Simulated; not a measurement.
# Au4Eu2, r2SCAN: a self-consistent calculation at fixed positions

Program: an electronic-structure code (development build), plane waves with its own PAW datasets. The cell is disordered. It was generated, and needn't be a real material.

## Input

Lengths are in Å, energies in eV and positions fractional. Keys for the starting density, mixing and convergence are left out.

```yaml
crystal:
  lattice:
    - [4.462794, 0.0816, -0.553536]
    - [0.55777, 6.15278, -0.246752]
    - [0.908257, -0.649772, 5.086437]
  atoms:
    - { symbol: Au, position: [0.69124, 0.399068, 0.36312] }
    - { symbol: Au, position: [0.37071, 0.703077, 0.703526] }
    - { symbol: Au, position: [0.998825, 0.067685, 0.527012] }
    - { symbol: Au, position: [0.898724, 0.536184, 0.806313] }
    - { symbol: Eu, position: [0.444164, 0.241217, 0.862831] }
    - { symbol: Eu, position: [0.557102, 0.850164, 0.225102] }
kpoints:
  mp_grid: { grid: [4, 3, 4], shift: [0.0, 0.5, 0.5] }
magnetization:
  spin_polarized: false
scf:
  occupations: { method: fermi_dirac }
  lower_state_search: standard
hamiltonian:
  pseudopotentials: { kind: paw }
  xc: r2scan
basis:
  ecutwfc: 500
```

## Result

- Free energy: -70201.5875 eV per cell, -11700.2646 eV per atom (its zero depends on the PAW datasets)
- Energy extrapolated to zero smearing: -70201.4460 eV per cell
- Valence electrons: 110
- k-points at the start of the run: 24
- Spin: not polarised

Electrons near each atom are the smooth valence density's integral over a sphere (radii in Å: Au 1.40, Eu 1.40). The spheres may overlap, only waves up to 11 Å⁻¹ are summed, and the values aren't ionic charges.

| Atom | Electrons |
|---|---|
| Au 1 | 18.05 |
| Au 2 | 18.12 |
| Au 3 | 17.99 |
| Au 4 | 18.14 |
| Eu 5 | 14.81 |
| Eu 6 | 14.80 |

Long-wave Fourier components of the smooth valence density, as the integral over the cell of the density times exp(-iG·r), in electrons:

| h k l | d, Å | Re | Im |
|---|---|---|---|
| 0 1 0 | 6.070 | -10.3 | 0.26 |
| 0 0 1 | 5.139 | -14.4 | 17.8 |
| 1 0 0 | 4.459 | -12.2 | 12.3 |
| 0 1 -1 | 4.259 | -4.59 | 15.3 |
| 1 1 0 | 3.822 | 10.1 | -20.8 |
| 0 1 1 | 3.654 | -10.4 | -9.51 |
| 1 0 1 | 3.488 | 6.00 | 4.98 |
| 1 -1 0 | 3.402 | -6.17 | -5.59 |
| 1 0 -1 | 3.259 | -28.0 | -13.1 |
| 1 1 -1 | 3.125 | -21.7 | 14.8 |
| 1 -1 1 | 3.037 | -2.84 | -12.1 |
| 0 2 0 | 3.035 | -0.46 | -1.04 |
| 1 1 1 | 3.011 | -34.0 | 12.8 |
| 0 2 -1 | 2.810 | -38.5 | 6.93 |

This state isn't known to be the ground state. Spin polarisation was switched off, and a magnetic state may lie much lower.
